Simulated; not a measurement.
# Cu4Sc4O8, PBE +U: a self-consistent calculation at fixed positions

Program: an electronic-structure code (development build), plane waves with its own PAW datasets. The cell matches entry 4000163 of the Crystallography Open Database, at 1.011 times its volume per atom.

## Input

Lengths are in Å, energies in eV and positions fractional. Keys for the starting density, mixing and convergence are left out.

```yaml
crystal:
  lattice:
    - [3.23038806, 0.0, 0.0]
    - [-3.23038806, 5.59519791, 0.0]
    - [0.0, 0.0, 11.44470018]
  atoms:
    - { symbol: Cu, position: [0.3333, 0.33335, 0.25] }
    - { symbol: Cu, position: [0.3333, 0.83335, 0.25] }
    - { symbol: Cu, position: [0.6666, 0.16665, 0.75] }
    - { symbol: Cu, position: [0.6666, 0.66665, 0.75] }
    - { symbol: Sc, position: [0.0, 0.0, 0.0] }
    - { symbol: Sc, position: [0.0, 0.5, 0.0] }
    - { symbol: Sc, position: [0.0, 0.0, 0.5] }
    - { symbol: Sc, position: [0.0, 0.5, 0.5] }
    - { symbol: O, position: [0.3333, 0.33335, 0.08955] }
    - { symbol: O, position: [0.3333, 0.83335, 0.08955] }
    - { symbol: O, position: [0.6666, 0.16665, 0.58955] }
    - { symbol: O, position: [0.6666, 0.66665, 0.58955] }
    - { symbol: O, position: [0.3333, 0.33335, 0.41045] }
    - { symbol: O, position: [0.3333, 0.83335, 0.41045] }
    - { symbol: O, position: [0.6667, 0.1667, 0.91045] }
    - { symbol: O, position: [0.6667, 0.6667, 0.91045] }
kpoints:
  mp_grid: { grid: [6, 3, 2], shift: [0.0, 0.5, 0.5] }
magnetization:
  spin_polarized: true
scf:
  occupations: { method: cold, width: 0.1579 }
hamiltonian:
  pseudopotentials: { kind: paw }
  xc: pbe
  hubbard:
    projectors: all-electron-ortho-atomic
    sites: [{ species: Cu, l: d, u: 6.23, j: 0.5 }]
basis:
  ecutwfc: 420
```

## Result

- Free energy: -39598.5456 eV per cell, -2474.9091 eV per atom (its zero depends on the PAW datasets)
- Energy extrapolated to zero smearing: -39598.5456 eV per cell
- Valence electrons: 168
- k-points at the start of the run: 18
- Spin: collinear, with every site's spin moment under 0.01 μB

Electrons near each atom are the smooth valence density's integral over a sphere (radii in Å: Cu 1.40, Sc 1.40, O 0.95). The spheres may overlap, only waves up to 11 Å⁻¹ are summed, and the values aren't ionic charges.

| Atom | Electrons |
|---|---|
| Cu 1 | 19.02 |
| Cu 2 | 19.02 |
| Cu 3 | 19.02 |
| Cu 4 | 19.02 |
| Sc 5 | 9.92 |
| Sc 6 | 9.92 |
| Sc 7 | 9.92 |
| Sc 8 | 9.92 |
| O 9 | 5.76 |
| O 10 | 5.76 |
| O 11 | 5.76 |
| O 12 | 5.76 |
| O 13 | 5.76 |
| O 14 | 5.76 |
| O 15 | 5.76 |
| O 16 | 5.76 |

Long-wave Fourier components of the smooth valence density, as its integral over the cell times exp(-iG·r), in electrons:

| h k l | d, Å | Re | Im |
|---|---|---|---|
| 0 0 2 | 5.722 | -14.3 | 0.00 |
| 0 0 4 | 2.861 | 59.6 | 0.00 |
| 0 2 0 | 2.798 | -21.8 | 0.00 |
| 1 0 0 | 2.798 | -21.8 | -0.01 |
| 1 -2 0 | 2.798 | -21.8 | -0.01 |
| 0 2 1 | 2.718 | 63.6 | 0.00 |
| 0 2 -1 | 2.718 | -63.6 | 0.00 |
| 1 0 1 | 2.718 | -63.6 | -0.02 |
| 1 0 -1 | 2.718 | 63.6 | 0.02 |
| 1 -2 1 | 2.718 | 63.6 | 0.02 |
| 1 -2 -1 | 2.718 | -63.6 | -0.02 |
| 0 2 2 | 2.513 | 41.2 | 0.00 |
| 0 2 -2 | 2.513 | 41.2 | 0.00 |
| 1 0 2 | 2.513 | 41.2 | 0.01 |

This state isn't known to be the ground state.
